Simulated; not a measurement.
# In4Au2Ca2, a composed functional: a self-consistent calculation at fixed positions

Program: an electronic-structure code (development build), plane waves with its own PAW datasets. The cell is strained, with displaced atoms. It was generated, and needn't be a real material.

## Input

Lengths are in Å, energies in eV and positions fractional. Keys for the starting density, mixing and convergence are left out.

```yaml
crystal:
  lattice:
    - [4.482948, 0.068312, 0.049035]
    - [2.161029, -5.197795, 0.032831]
    - [-0.08163, 0.011752, -8.126699]
  atoms:
    - { symbol: In, position: [0.296531, 0.278361, 0.930121] }
    - { symbol: In, position: [0.585732, 0.72509, 0.421485] }
    - { symbol: In, position: [0.609009, 0.672239, 0.073708] }
    - { symbol: In, position: [0.314482, 0.287665, 0.568861] }
    - { symbol: Au, position: [0.780107, 0.405916, 0.777689] }
    - { symbol: Au, position: [0.231195, 0.580849, 0.256904] }
    - { symbol: Ca, position: [0.0821, 0.837724, 0.756908] }
    - { symbol: Ca, position: [0.850765, 0.172639, 0.281598] }
kpoints:
  mp_grid: { grid: [4, 4, 3], shift: [0.0, 0.0, 0.0] }
magnetization:
  spin_polarized: false
scf:
  occupations: { method: fermi_dirac }
  lower_state_search: "off"
hamiltonian:
  pseudopotentials: { kind: paw }
  xc: { exchange: r2scan, correlation: pbe }
basis:
  ecutwfc: 500
```

## Result

- Free energy: -52415.2011 eV per cell, -6551.9001 eV per atom (its zero depends on the PAW datasets)
- Energy extrapolated to zero smearing: -52415.1474 eV per cell
- Valence electrons: 110
- k-points at the start of the run: 26
- Spin: not polarised

Electrons near each atom are the smooth valence density's integral over a sphere (radii in Å: In 1.40, Au 1.40, Ca 1.40). The spheres may overlap, only waves up to 11 Å⁻¹ are summed, and the values aren't ionic charges.

| Atom | Electrons |
|---|---|
| In 1 | 11.60 |
| In 2 | 11.63 |
| In 3 | 11.62 |
| In 4 | 11.49 |
| Au 5 | 18.05 |
| Au 6 | 18.14 |
| Ca 7 | 8.40 |
| Ca 8 | 8.44 |

Long-wave Fourier components of the smooth valence density, as its integral over the cell times exp(-iG·r), in electrons:

| h k l | d, Å | Re | Im |
|---|---|---|---|
| 0 0 1 | 8.125 | 1.05 | -0.98 |
| 0 1 0 | 5.230 | -30.6 | -2.32 |
| 0 1 -1 | 4.405 | -24.1 | -3.48 |
| 0 1 1 | 4.391 | 15.4 | 1.29 |
| 1 0 0 | 4.165 | -7.47 | -4.95 |
| 1 1 0 | 4.074 | 2.70 | -5.72 |
| 0 0 2 | 4.063 | -18.3 | 9.90 |
| 1 0 -1 | 3.734 | 8.25 | -4.51 |
| 1 0 1 | 3.679 | -5.66 | 9.39 |
| 1 1 -1 | 3.672 | -9.04 | 0.41 |
| 1 1 1 | 3.612 | 9.62 | -8.58 |
| 0 1 -2 | 3.214 | 7.32 | -0.34 |
| 0 1 2 | 3.203 | 12.5 | -1.98 |
| 1 0 -2 | 2.935 | -17.9 | -7.04 |

This state isn't known to be the ground state.
